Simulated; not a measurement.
# Cr3AlB4, a composed functional: a self-consistent calculation at fixed positions

Program: an electronic-structure code (development build), plane waves with its own PAW datasets. The cell is a slab in vacuum. It was generated, and needn't be a real material.

## Input

Lengths are in Å, energies in eV and positions fractional. Keys for the starting density, mixing and convergence are left out.

```yaml
crystal:
  lattice:
    - [2.901008, 0.0, 0.0]
    - [0.044698, 7.899284, 0.0]
    - [0.0, 0.0, 13.380506]
  atoms:
    - { symbol: Cr, position: [0.016608, 0.012929, 0.055211] }
    - { symbol: Cr, position: [0.026788, 0.320236, 0.158778] }
    - { symbol: Cr, position: [0.017554, 0.721876, 0.167311] }
    - { symbol: Al, position: [0.50946, 0.507593, 0.05212] }
    - { symbol: B, position: [0.536407, 0.121454, 0.160063] }
    - { symbol: B, position: [0.533946, 0.900604, 0.159622] }
    - { symbol: B, position: [0.511404, 0.233328, 0.046035] }
    - { symbol: B, position: [0.501905, 0.786733, 0.047089] }
kpoints:
  mp_grid: { grid: [6, 3, 1], shift: [0.0, 0.5, 0.0] }
magnetization:
  spin_polarized: false
scf:
  occupations: { method: fermi_dirac }
  lower_state_search: "off"
hamiltonian:
  pseudopotentials: { kind: paw }
  xc:
    exchange: { pbe: { weight: 1.0, kappa: 0.962, mu: 0.2585 } }
    correlation: lda
basis:
  ecutwfc: 420
```

## Result

- Free energy: -11451.1832 eV per cell, -1431.3979 eV per atom (its zero depends on the PAW datasets)
- Energy extrapolated to zero smearing: -11451.0078 eV per cell
- Valence electrons: 57
- k-points at the start of the run: 10
- Spin: not polarised

Electrons near each atom are the smooth valence density's integral over a sphere (radii in Å: Cr 1.40, Al 1.40, B 1.15). The spheres may overlap, only waves up to 11 Å⁻¹ are summed, and the values aren't ionic charges.

| Atom | Electrons |
|---|---|
| Cr 1 | 13.73 |
| Cr 2 | 13.63 |
| Cr 3 | 13.66 |
| Al 4 | 2.36 |
| B 5 | 3.19 |
| B 6 | 3.35 |
| B 7 | 2.96 |
| B 8 | 2.92 |

Long-wave Fourier components of the smooth valence density, as its integral over the cell times exp(-iG·r), in electrons:

| h k l | d, Å | Re | Im |
|---|---|---|---|
| 0 0 1 | 13.380 | 38.3 | -35.4 |
| 0 1 0 | 7.899 | 7.91 | -0.25 |
| 0 1 1 | 6.802 | 9.45 | -1.81 |
| 0 1 -1 | 6.802 | 8.17 | -0.37 |
| 0 0 2 | 6.690 | 1.91 | -39.6 |
| 0 1 2 | 5.105 | 9.57 | -5.77 |
| 0 1 -2 | 5.105 | 10.6 | 1.51 |
| 0 0 3 | 4.460 | -17.9 | -16.7 |
| 0 2 0 | 3.950 | -8.39 | 3.20 |
| 0 1 3 | 3.884 | 6.53 | -9.65 |
| 0 1 -3 | 3.884 | 11.2 | 7.11 |
| 0 2 1 | 3.788 | 2.18 | 12.2 |
| 0 2 -1 | 3.788 | -4.19 | -9.48 |
| 0 2 2 | 3.401 | 15.9 | 5.94 |

This state isn't known to be the ground state.
